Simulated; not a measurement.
# CoMg7F16, PBE +U: a self-consistent calculation at fixed positions

Program: an electronic-structure code (development build), plane waves with its own PAW datasets. The cell is a crystal's, with a point defect. It was generated, and needn't be a real material.

## Input

Lengths are in Å, energies in eV and positions fractional. Keys for the starting density, mixing and convergence are left out.

```yaml
crystal:
  lattice:
    - [4.67848344, 4.67848344, 0.0]
    - [-4.67848344, 4.67848344, 0.0]
    - [0.0, 0.0, 6.17559814]
  atoms:
    - { symbol: Co, position: [0.0, 0.0, 0.0], spin: 5.0 }
    - { symbol: Mg, position: [0.0, 0.0, 0.5] }
    - { symbol: Mg, position: [0.5, 0.5, 0.0] }
    - { symbol: Mg, position: [0.5, 0.5, 0.5] }
    - { symbol: Mg, position: [0.5, 0.0, 0.25] }
    - { symbol: Mg, position: [0.5, 0.0, 0.75] }
    - { symbol: Mg, position: [0.0, 0.5, 0.25] }
    - { symbol: Mg, position: [0.0, 0.5, 0.75] }
    - { symbol: F, position: [0.300284786, 0.0, 0.0] }
    - { symbol: F, position: [0.304, 0.0, 0.5] }
    - { symbol: F, position: [0.804, 0.5, 0.0] }
    - { symbol: F, position: [0.804, 0.5, 0.5] }
    - { symbol: F, position: [0.699715214, 0.0, 0.0] }
    - { symbol: F, position: [0.696, 0.0, 0.5] }
    - { symbol: F, position: [0.196, 0.5, 0.0] }
    - { symbol: F, position: [0.196, 0.5, 0.5] }
    - { symbol: F, position: [0.5, 0.696, 0.25] }
    - { symbol: F, position: [0.5, 0.696, 0.75] }
    - { symbol: F, position: [0.0, 0.193610475, 0.246952136] }
    - { symbol: F, position: [0.0, 0.193610475, 0.753047864] }
    - { symbol: F, position: [0.5, 0.304, 0.25] }
    - { symbol: F, position: [0.5, 0.304, 0.75] }
    - { symbol: F, position: [0.0, 0.806389525, 0.246952136] }
    - { symbol: F, position: [0.0, 0.806389525, 0.753047864] }
kpoints:
  mp_grid: { grid: [3, 3, 3], shift: [0.0, 0.0, 0.5] }
magnetization:
  spin_polarized: true
scf:
  occupations: { method: fermi_dirac }
hamiltonian:
  pseudopotentials: { kind: paw }
  xc: pbe
  hubbard:
    projectors: all-electron-ortho-atomic
    sites: [{ species: Co, l: d, u_eff: 2.59 }]
basis:
  ecutwfc: 420
total_charge: 2
```

## Result

- Free energy: -31567.2552 eV per cell, -1315.3023 eV per atom (its zero depends on the PAW datasets)
- Energy extrapolated to zero smearing: -31567.1085 eV per cell
- Valence electrons: 197
- k-points at the start of the run: 8
- Spin: collinear
- Total spin moment of the cell: about 3.7 μB

Electrons near each atom are the smooth valence density's integral over a sphere (radii in Å: Co 1.39, Mg 1.40, F 0.96). The spheres may overlap, only waves up to 11 Å⁻¹ are summed, and the values aren't ionic charges. The spin moments are the program's own, from other spheres that don't overlap.

| Atom | Electrons | Spin moment, μB |
|---|---|---|
| Co 1 | 16.40 | 3.10 |
| Mg 2 | 9.64 | 0.00 |
| Mg 3 | 9.66 | 0.00 |
| Mg 4 | 9.65 | 0.00 |
| Mg 5 | 9.62 | 0.00 |
| Mg 6 | 9.62 | 0.00 |
| Mg 7 | 9.62 | 0.00 |
| Mg 8 | 9.62 | 0.00 |
| F 9 | 6.72 | 0.12 |
| F 10 | 6.72 | -0.01 |
| F 11 | 6.72 | -0.01 |
| F 12 | 6.72 | -0.03 |
| F 13 | 6.72 | 0.12 |
| F 14 | 6.72 | -0.01 |
| F 15 | 6.72 | -0.01 |
| F 16 | 6.72 | -0.03 |
| F 17 | 6.72 | -0.02 |
| F 18 | 6.72 | -0.02 |
| F 19 | 6.72 | 0.09 |
| F 20 | 6.72 | 0.09 |
| F 21 | 6.72 | -0.02 |
| F 22 | 6.72 | -0.02 |
| F 23 | 6.72 | 0.09 |
| F 24 | 6.72 | 0.09 |

Eigenvalues of the Hubbard occupation matrices (spin up; spin down):

- Co 1 3d: 0.98 0.99 1.00 1.00 1.00; 0.12 0.14 0.22 0.29 1.00

Long-wave Fourier components of the smooth valence density, as its integral over the cell times exp(-iG·r), in electrons:

| h k l | d, Å | Re | Im |
|---|---|---|---|
| 0 1 0 | 6.616 | 6.73 | 0.00 |
| 1 0 0 | 6.616 | 6.69 | 0.00 |
| 0 0 1 | 6.176 | 6.86 | 0.00 |
| 1 1 0 | 4.678 | 6.72 | 0.00 |
| 1 -1 0 | 4.678 | 6.72 | 0.00 |
| 0 1 1 | 4.515 | 6.05 | 0.00 |
| 0 1 -1 | 4.515 | 6.05 | 0.00 |
| 1 0 1 | 4.515 | 6.85 | 0.00 |
| 1 0 -1 | 4.515 | 6.85 | 0.00 |
| 1 1 1 | 3.729 | 6.11 | 0.00 |
| 1 1 -1 | 3.729 | 6.11 | 0.00 |
| 1 -1 1 | 3.729 | 6.11 | 0.00 |
| 1 -1 -1 | 3.729 | 6.11 | 0.00 |
| 0 2 0 | 3.308 | 74.7 | 0.00 |

This state isn't known to be the ground state.
